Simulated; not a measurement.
# GeO6, a composed functional: a self-consistent calculation at fixed positions

Program: an electronic-structure code (development build), plane waves with its own PAW datasets. The system is an isolated atom, molecule or cluster in a periodic box.

## Input

Lengths are in Å, energies in eV and positions fractional. Keys for the starting density, mixing and convergence are left out.

```yaml
crystal:
  lattice:
    - [14.894241, 0.0, 0.0]
    - [0.0, 14.894241, 0.0]
    - [0.0, 0.0, 14.894241]
  atoms:
    - { symbol: Ge, position: [0.5, 0.5, 0.5] }
    - { symbol: O, position: [0.601463664, 0.5, 0.5] }
    - { symbol: O, position: [0.5, 0.601463664, 0.5] }
    - { symbol: O, position: [0.398536336, 0.5, 0.5] }
    - { symbol: O, position: [0.5, 0.398536336, 0.5] }
    - { symbol: O, position: [0.5, 0.5, 0.601463664] }
    - { symbol: O, position: [0.5, 0.5, 0.398536336] }
kpoints:
  mp_grid: { grid: [1, 1, 1], shift: [0.0, 0.0, 0.0] }
magnetization:
  spin_polarized: false
scf:
  occupations: { method: fermi_dirac }
  lower_state_search: "off"
hamiltonian:
  pseudopotentials: { kind: paw }
  xc: { exchange: slater, correlation: lyp }
basis:
  ecutwfc: 420
```

## Result

- Free energy: -7432.9700 eV per cell, -1061.8529 eV per atom (its zero depends on the PAW datasets)
- Energy extrapolated to zero smearing: -7432.8298 eV per cell
- Valence electrons: 50
- k-points at the start of the run: 1
- Spin: not polarised

Electrons near each atom are the smooth valence density's integral over a sphere (radii in Å: Ge 1.40, O 0.95). The spheres may overlap, only waves up to 11 Å⁻¹ are summed, and the values aren't ionic charges.

| Atom | Electrons |
|---|---|
| Ge 1 | 22.55 |
| O 2 | 5.61 |
| O 3 | 5.61 |
| O 4 | 5.61 |
| O 5 | 5.61 |
| O 6 | 5.61 |
| O 7 | 5.61 |

Long-wave Fourier components of the smooth valence density, as its integral over the cell times exp(-iG·r), in electrons:

| h k l | d, Å | Re | Im |
|---|---|---|---|
| 0 0 1 | 14.894 | -46.9 | 0.00 |
| 0 1 0 | 14.894 | -46.9 | 0.00 |
| 1 0 0 | 14.894 | -46.9 | 0.00 |
| 0 1 1 | 10.532 | 43.8 | 0.00 |
| 0 1 -1 | 10.532 | 43.8 | 0.00 |
| 1 0 1 | 10.532 | 43.8 | 0.00 |
| 1 0 -1 | 10.532 | 43.8 | 0.00 |
| 1 1 0 | 10.532 | 43.8 | 0.00 |
| 1 -1 0 | 10.532 | 43.8 | 0.00 |
| 1 1 1 | 8.599 | -40.8 | 0.00 |
| 1 1 -1 | 8.599 | -40.8 | 0.00 |
| 1 -1 1 | 8.599 | -40.8 | 0.00 |
| 1 -1 -1 | 8.599 | -40.8 | 0.00 |
| 0 0 2 | 7.447 | 38.8 | 0.00 |

This state isn't known to be the ground state.
